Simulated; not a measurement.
# O4H8, r2SCAN: a self-consistent calculation at fixed positions

Program: an electronic-structure code (development build), plane waves with its own PAW datasets. The cell matches entry 1566645 of the Crystallography Open Database, at 0.996 times its volume per atom.

## Input

Lengths are in Å, energies in eV and positions fractional. Keys for the starting density, mixing and convergence are left out.

```yaml
crystal:
  lattice:
    - [4.495254, 0.0, 0.0]
    - [2.247627, -3.893144, 0.0]
    - [0.0, 0.0, -7.317181]
  atoms:
    - { symbol: O, position: [0.6648, 0.6704, 0.9369] }
    - { symbol: O, position: [0.3352, 0.3296, 0.4369] }
    - { symbol: O, position: [0.3255, 0.349, 0.0631] }
    - { symbol: O, position: [0.6745, 0.651, 0.5631] }
    - { symbol: H, position: [0.6636, 0.6728, 0.8037] }
    - { symbol: H, position: [0.3364, 0.3272, 0.3037] }
    - { symbol: H, position: [0.5363, 0.9274, 0.9817] }
    - { symbol: H, position: [0.4637, 0.0726, 0.4817] }
    - { symbol: H, position: [0.4514, 0.4504, 0.0183] }
    - { symbol: H, position: [0.5486, 0.5496, 0.5183] }
    - { symbol: H, position: [0.0982, 0.4504, 0.0183] }
    - { symbol: H, position: [0.9018, 0.5496, 0.5183] }
kpoints:
  mp_grid: { grid: [5, 5, 3], shift: [0.0, 0.0, 0.0] }
magnetization:
  spin_polarized: false
scf:
  occupations: { method: fermi_dirac }
  lower_state_search: "off"
hamiltonian:
  pseudopotentials: { kind: paw }
  xc: r2scan
basis:
  ecutwfc: 500
```

## Result

- Free energy: -2403.6355 eV per cell, -200.3030 eV per atom (its zero depends on the PAW datasets)
- Energy extrapolated to zero smearing: -2403.6355 eV per cell
- Valence electrons: 32
- k-points at the start of the run: 18
- Spin: not polarised

Electrons near each atom are the smooth valence density's integral over a sphere (radii in Å: O 0.95, H 0.66). The spheres may overlap, only waves up to 11 Å⁻¹ are summed, and the values aren't ionic charges.

| Atom | Electrons |
|---|---|
| O 1 | 5.97 |
| O 2 | 5.97 |
| O 3 | 6.08 |
| O 4 | 6.08 |
| H 5 | 1.04 |
| H 6 | 1.04 |
| H 7 | 0.86 |
| H 8 | 0.86 |
| H 9 | 1.11 |
| H 10 | 1.11 |
| H 11 | 1.11 |
| H 12 | 1.11 |

Long-wave Fourier components of the smooth valence density, as its integral over the cell times exp(-iG·r), in electrons:

| h k l | d, Å | Re | Im |
|---|---|---|---|
| 0 1 0 | 3.893 | -12.8 | 0.00 |
| 1 0 0 | 3.893 | -12.0 | 0.00 |
| 1 1 0 | 3.893 | -12.0 | 0.00 |
| 0 0 2 | 3.659 | 16.7 | 0.53 |
| 0 1 1 | 3.437 | -7.50 | 0.79 |
| 0 1 -1 | 3.437 | 7.50 | 0.79 |
| 1 0 1 | 3.437 | -7.71 | -0.73 |
| 1 0 -1 | 3.437 | 7.71 | -0.73 |
| 1 1 1 | 3.437 | 7.71 | 0.73 |
| 1 1 -1 | 3.437 | -7.71 | 0.73 |
| 0 1 2 | 2.666 | -6.81 | 0.95 |
| 0 1 -2 | 2.666 | -6.81 | -0.95 |
| 1 0 2 | 2.666 | -6.29 | -0.80 |
| 1 0 -2 | 2.666 | -6.29 | 0.80 |

This state isn't known to be the ground state.
